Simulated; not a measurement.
# Al6Tb2, r2SCAN: a self-consistent calculation at fixed positions

Program: an electronic-structure code (development build), plane waves with its own PAW datasets. The cell is a known structure type with other elements put in, at an estimated volume. It was generated, and needn't be a real material.

## Input

Lengths are in Å, energies in eV and positions fractional. Keys for the starting density, mixing and convergence are left out.

```yaml
crystal:
  lattice:
    - [0.0, 4.177837, 0.0]
    - [4.177837, 0.0, 0.0]
    - [2.088919, 2.088919, -9.011574]
  atoms:
    - { symbol: Al, position: [0.5, 0.0, 0.0] }
    - { symbol: Al, position: [0.0, 0.5, 0.0] }
    - { symbol: Al, position: [0.75, 0.25, 0.5] }
    - { symbol: Al, position: [0.25, 0.75, 0.5] }
    - { symbol: Al, position: [0.3751, 0.3751, 0.2498] }
    - { symbol: Al, position: [0.6249, 0.6249, 0.7502] }
    - { symbol: Tb, position: [0.1191, 0.1191, 0.7618] }
    - { symbol: Tb, position: [0.8809, 0.8809, 0.2382] }
kpoints:
  mp_grid: { grid: [5, 5, 2], shift: [0.0, 0.0, 0.0] }
magnetization:
  spin_polarized: false
scf:
  occupations: { method: cold, width: 0.0165 }
hamiltonian:
  pseudopotentials: { kind: paw }
  xc: r2scan
basis:
  ecutwfc: 500
```

## Result

- Free energy: -23147.4584 eV per cell, -2893.4323 eV per atom (its zero depends on the PAW datasets)
- Energy extrapolated to zero smearing: -23147.4582 eV per cell
- Valence electrons: 56
- k-points at the start of the run: 26 (the crystal's symmetry wasn't imposed)
- Spin: not polarised

Electrons near each atom are the smooth valence density's integral over a sphere (radii in Å: Al 1.40, Tb 1.40). The spheres may overlap, only waves up to 11 Å⁻¹ are summed, and the values aren't ionic charges.

| Atom | Electrons |
|---|---|
| Al 1 | 2.05 |
| Al 2 | 2.05 |
| Al 3 | 1.95 |
| Al 4 | 1.95 |
| Al 5 | 2.02 |
| Al 6 | 2.02 |
| Tb 7 | 16.97 |
| Tb 8 | 16.97 |

Long-wave Fourier components of the smooth valence density, as the integral over the cell of the density times exp(-iG·r), in electrons:

| h k l | d, Å | Re | Im |
|---|---|---|---|
| 0 0 1 | 9.012 | 2.65 | 0.00 |
| 0 0 2 | 4.506 | -26.4 | 0.00 |
| 0 1 1 | 4.070 | 18.9 | 0.00 |
| 1 0 1 | 4.070 | 18.9 | 0.00 |
| 0 1 0 | 4.070 | 19.0 | 0.00 |
| 1 0 0 | 4.070 | 18.9 | 0.00 |
| 0 1 2 | 3.430 | -14.7 | 0.00 |
| 1 0 2 | 3.430 | -14.7 | 0.00 |
| 0 1 -1 | 3.430 | -14.7 | 0.00 |
| 1 0 -1 | 3.430 | -14.7 | 0.00 |
| 0 0 3 | 3.004 | -5.15 | 0.00 |
| 1 -1 0 | 2.954 | 21.8 | 0.00 |
| 1 1 1 | 2.954 | 21.8 | 0.00 |
| 1 1 2 | 2.807 | 1.61 | 0.00 |

This state isn't known to be the ground state. Spin polarisation was switched off, and a magnetic state may lie much lower.
